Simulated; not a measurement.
# P4Nb4Zr4, a composed functional: a self-consistent calculation at fixed positions

Program: an electronic-structure code (development build), plane waves with its own PAW datasets. The cell is strained, with displaced atoms. It was generated, and needn't be a real material.

## Input

Lengths are in Å, energies in eV and positions fractional. Keys for the starting density, mixing and convergence are left out.

```yaml
crystal:
  lattice:
    - [7.112632, -0.101955, -0.017754]
    - [-0.052866, 3.718693, 0.022529]
    - [-0.021495, 0.052603, 8.432735]
  atoms:
    - { symbol: P, position: [0.275463, 0.236874, 0.633776] }
    - { symbol: P, position: [0.255941, 0.746666, 0.150854] }
    - { symbol: P, position: [0.779176, 0.282366, 0.858987] }
    - { symbol: P, position: [0.723585, 0.763706, 0.360032] }
    - { symbol: Nb, position: [0.138093, 0.258406, 0.937781] }
    - { symbol: Nb, position: [0.359394, 0.767358, 0.44502] }
    - { symbol: Nb, position: [0.644361, 0.221189, 0.558529] }
    - { symbol: Nb, position: [0.866723, 0.727169, 0.059132] }
    - { symbol: Zr, position: [0.032251, 0.266456, 0.33489] }
    - { symbol: Zr, position: [0.464761, 0.74197, 0.829263] }
    - { symbol: Zr, position: [0.54381, 0.227166, 0.180092] }
    - { symbol: Zr, position: [0.961391, 0.750491, 0.676097] }
kpoints:
  mp_grid: { grid: [3, 5, 2], shift: [0.0, 0.5, 0.0] }
magnetization:
  spin_polarized: false
scf:
  occupations: { method: fermi_dirac, width: 0.0107 }
  lower_state_search: "off"
hamiltonian:
  pseudopotentials: { kind: paw }
  xc: { exchange: r2scan, correlation: pbe }
basis:
  ecutwfc: 500
```

## Result

- Free energy: -38080.2281 eV per cell, -3173.3523 eV per atom (its zero depends on the PAW datasets)
- Energy extrapolated to zero smearing: -38080.2274 eV per cell
- Valence electrons: 120
- k-points at the start of the run: 16
- Spin: not polarised

Electrons near each atom are the smooth valence density's integral over a sphere (radii in Å: P 1.39, Nb 1.40, Zr 1.40). The spheres may overlap, only waves up to 11 Å⁻¹ are summed, and the values aren't ionic charges.

| Atom | Electrons |
|---|---|
| P 1 | 4.89 |
| P 2 | 4.78 |
| P 3 | 4.91 |
| P 4 | 4.92 |
| Nb 5 | 11.33 |
| Nb 6 | 11.47 |
| Nb 7 | 11.42 |
| Nb 8 | 11.38 |
| Zr 9 | 9.90 |
| Zr 10 | 9.90 |
| Zr 11 | 9.98 |
| Zr 12 | 9.97 |

Long-wave Fourier components of the smooth valence density, as its integral over the cell times exp(-iG·r), in electrons:

| h k l | d, Å | Re | Im |
|---|---|---|---|
| 0 0 1 | 8.432 | -1.19 | 0.26 |
| 1 0 0 | 7.110 | 0.13 | 0.82 |
| 1 0 -1 | 5.449 | 8.86 | -0.93 |
| 1 0 1 | 5.423 | 9.54 | 1.10 |
| 0 0 2 | 4.216 | 6.38 | 1.17 |
| 0 1 0 | 3.717 | 0.60 | 0.19 |
| 1 0 -2 | 3.634 | -12.0 | -1.32 |
| 1 0 2 | 3.619 | 13.5 | 0.00 |
| 2 0 0 | 3.555 | 10.1 | 1.05 |
| 0 1 1 | 3.417 | -9.30 | 0.15 |
| 0 1 -1 | 3.386 | 2.19 | 1.05 |
| 1 -1 0 | 3.333 | -4.47 | 0.74 |
| 2 0 -1 | 3.282 | 2.35 | 0.36 |
| 2 0 1 | 3.270 | -0.53 | 0.44 |

This state isn't known to be the ground state.
